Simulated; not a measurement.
# H2K2F7As, a composed functional: a self-consistent calculation at fixed positions

Program: an electronic-structure code (development build), plane waves with its own PAW datasets. The cell is a crystal's, with a point defect. It was generated, and needn't be a real material.

## Input

Lengths are in Å, energies in eV and positions fractional. Keys for the starting density, mixing and convergence are left out.

```yaml
crystal:
  lattice:
    - [-0.001613, 5.63118, -0.002153]
    - [5.637773, -0.001613, -0.001116]
    - [2.819091, 2.816733, -5.101586]
  atoms:
    - { symbol: H, position: [0.444101, 0.967269, 0.009266] }
    - { symbol: H, position: [0.051804, 0.52616, 0.960988] }
    - { symbol: K, position: [0.74025, 0.776956, 0.515226] }
    - { symbol: K, position: [0.297543, 0.217851, 0.476398] }
    - { symbol: F, position: [0.536643, 0.039783, 0.244475] }
    - { symbol: F, position: [0.047003, 0.258573, 0.233453] }
    - { symbol: F, position: [0.207433, 0.714937, 0.283085] }
    - { symbol: F, position: [0.751591, 0.547673, 0.229437] }
    - { symbol: F, position: [0.987244, 0.7926, 0.702239] }
    - { symbol: As, position: [0.450706, 0.944504, 0.763645] }
    - { symbol: F, position: [0.299504, 0.449678, 0.727181] }
    - { symbol: F, position: [0.790565, 0.261573, 0.760376] }
kpoints:
  mp_grid: { grid: [4, 4, 4], shift: [0.0, 0.0, 0.5] }
magnetization:
  spin_polarized: false
scf:
  occupations: { method: fermi_dirac }
  lower_state_search: "off"
hamiltonian:
  pseudopotentials: { kind: paw }
  xc: { exchange: r2scan, correlation: pbe }
basis:
  ecutwfc: 500
```

## Result

- Free energy: -13634.3111 eV per cell, -1136.1926 eV per atom (its zero depends on the PAW datasets)
- Energy extrapolated to zero smearing: -13634.1542 eV per cell
- Valence electrons: 84
- k-points at the start of the run: 32
- Spin: not polarised

Electrons near each atom are the smooth valence density's integral over a sphere (radii in Å: H 0.66, K 1.40, F 0.96, As 1.40). The spheres may overlap, only waves up to 11 Å⁻¹ are summed, and the values aren't ionic charges.

| Atom | Electrons |
|---|---|
| H 1 | 0.53 |
| H 2 | 0.28 |
| K 3 | 8.12 |
| K 4 | 8.16 |
| F 5 | 6.62 |
| F 6 | 6.58 |
| F 7 | 6.54 |
| F 8 | 6.56 |
| F 9 | 6.65 |
| As 10 | 13.54 |
| F 11 | 6.61 |
| F 12 | 6.52 |

Long-wave Fourier components of the smooth valence density, as its integral over the cell times exp(-iG·r), in electrons:

| h k l | d, Å | Re | Im |
|---|---|---|---|
| 0 0 1 | 5.100 | -13.6 | 5.35 |
| 0 1 1 | 4.935 | -4.80 | 4.49 |
| 0 1 0 | 4.933 | 7.59 | 2.35 |
| 1 0 1 | 4.931 | 1.38 | -4.75 |
| 1 0 0 | 4.928 | -6.44 | -3.42 |
| 1 -1 0 | 3.985 | -10.4 | -1.16 |
| 1 1 1 | 3.983 | -0.31 | -4.17 |
| 1 -1 1 | 3.141 | -13.2 | -0.31 |
| 1 1 2 | 3.140 | -2.85 | 5.27 |
| 1 -1 -1 | 3.140 | -9.90 | 4.70 |
| 1 1 0 | 3.138 | -16.7 | -1.24 |
| 0 1 2 | 2.912 | 0.44 | 2.46 |
| 1 0 2 | 2.912 | 5.87 | -2.09 |
| 0 1 -1 | 2.911 | 1.55 | -8.89 |

This state isn't known to be the ground state.
